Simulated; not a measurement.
# Y4Si4Br14, r2SCAN: a self-consistent calculation at fixed positions

Program: an electronic-structure code (development build), plane waves with its own PAW datasets. The cell is a slab in vacuum. It was generated, and needn't be a real material.

## Input

Lengths are in Å, energies in eV and positions fractional. Keys for the starting density, mixing and convergence are left out.

```yaml
crystal:
  lattice:
    - [7.394983, 0.0, 0.0]
    - [-0.734661, -10.291582, 0.0]
    - [0.0, 0.0, 25.21456033]
  atoms:
    - { symbol: "Y", position: [0.292781, 0.649507, 0.35062003] }
    - { symbol: "Y", position: [0.112047, 0.198248, 0.52667241] }
    - { symbol: "Y", position: [0.58777, 0.980106, 0.46124159] }
    - { symbol: "Y", position: [0.40643, 0.556074, 0.63116925] }
    - { symbol: Si, position: [0.196243, 0.185125, 0.33954938] }
    - { symbol: Si, position: [0.032565, 0.760218, 0.51600973] }
    - { symbol: Si, position: [0.646552, 0.435231, 0.46872097] }
    - { symbol: Si, position: [0.493508, 0.004581, 0.63604458] }
    - { symbol: Br, position: [0.844582, 0.592482, 0.48760509] }
    - { symbol: Br, position: [0.687707, 0.170075, 0.66289319] }
    - { symbol: Br, position: [0.289867, 0.144006, 0.42233445] }
    - { symbol: Br, position: [0.116605, 0.724164, 0.59336244] }
    - { symbol: Br, position: [0.559489, 0.475383, 0.39184422] }
    - { symbol: Br, position: [0.401275, 0.02929, 0.55837478] }
    - { symbol: Br, position: [0.259644, 0.752414, 0.46087155] }
    - { symbol: Br, position: [0.102698, 0.330589, 0.63131374] }
    - { symbol: Br, position: [0.797646, 0.252363, 0.46761868] }
    - { symbol: Br, position: [0.608204, 0.826949, 0.64357757] }
    - { symbol: Br, position: [0.585868, 0.86007, 0.35336269] }
    - { symbol: Br, position: [0.422736, 0.431687, 0.52041563] }
    - { symbol: Br, position: [0.068971, 0.367111, 0.33710681] }
    - { symbol: Br, position: [0.918739, 0.931948, 0.51185357] }
kpoints:
  mp_grid: { grid: [3, 2, 1], shift: [0.0, 0.0, 0.0] }
magnetization:
  spin_polarized: false
scf:
  occupations: { method: fermi_dirac, width: 0.0409 }
  lower_state_search: "off"
hamiltonian:
  pseudopotentials: { kind: paw }
  xc: r2scan
efield:
  axis: 3
  dipole_correction: true
basis:
  ecutwfc: 500
```

## Result

- Free energy: -57096.8527 eV per cell, -2595.3115 eV per atom (its zero depends on the PAW datasets)
- Energy extrapolated to zero smearing: -57096.7848 eV per cell
- Valence electrons: 158
- k-points at the start of the run: 4
- Spin: not polarised

Electrons near each atom are the smooth valence density's integral over a sphere (radii in Å: Y 1.40, Si 1.40, Br 1.40). The spheres may overlap, only waves up to 11 Å⁻¹ are summed, and the values aren't ionic charges.

| Atom | Electrons |
|---|---|
| Y 1 | 8.70 |
| Y 2 | 8.80 |
| Y 3 | 8.81 |
| Y 4 | 8.68 |
| Si 5 | 3.38 |
| Si 6 | 4.52 |
| Si 7 | 4.37 |
| Si 8 | 3.99 |
| Br 9 | 6.44 |
| Br 10 | 6.14 |
| Br 11 | 6.23 |
| Br 12 | 6.30 |
| Br 13 | 6.31 |
| Br 14 | 6.37 |
| Br 15 | 6.27 |
| Br 16 | 6.06 |
| Br 17 | 6.25 |
| Br 18 | 6.29 |
| Br 19 | 6.08 |
| Br 20 | 6.30 |
| Br 21 | 6.22 |
| Br 22 | 6.43 |

Long-wave Fourier components of the smooth valence density, as its integral over the cell times exp(-iG·r), in electrons:

| h k l | d, Å | Re | Im |
|---|---|---|---|
| 0 0 1 | 25.215 | -125 | -0.82 |
| 0 0 2 | 12.607 | 53.8 | 0.22 |
| 0 1 0 | 10.292 | 0.28 | -0.96 |
| 0 1 1 | 9.528 | -1.36 | 6.15 |
| 0 1 -1 | 9.528 | -4.46 | -4.00 |
| 0 0 3 | 8.405 | 3.26 | 0.23 |
| 0 1 2 | 7.973 | 8.02 | -6.94 |
| 0 1 -2 | 7.973 | 9.48 | 2.39 |
| 1 0 0 | 7.376 | -16.5 | -16.4 |
| 1 0 1 | 7.080 | 5.12 | 9.93 |
| 1 0 -1 | 7.080 | 15.7 | 13.0 |
| 0 1 3 | 6.510 | -15.3 | 4.66 |
| 0 1 -3 | 6.510 | -11.1 | 5.79 |
| 1 0 2 | 6.367 | 4.24 | -2.39 |

This state isn't known to be the ground state.
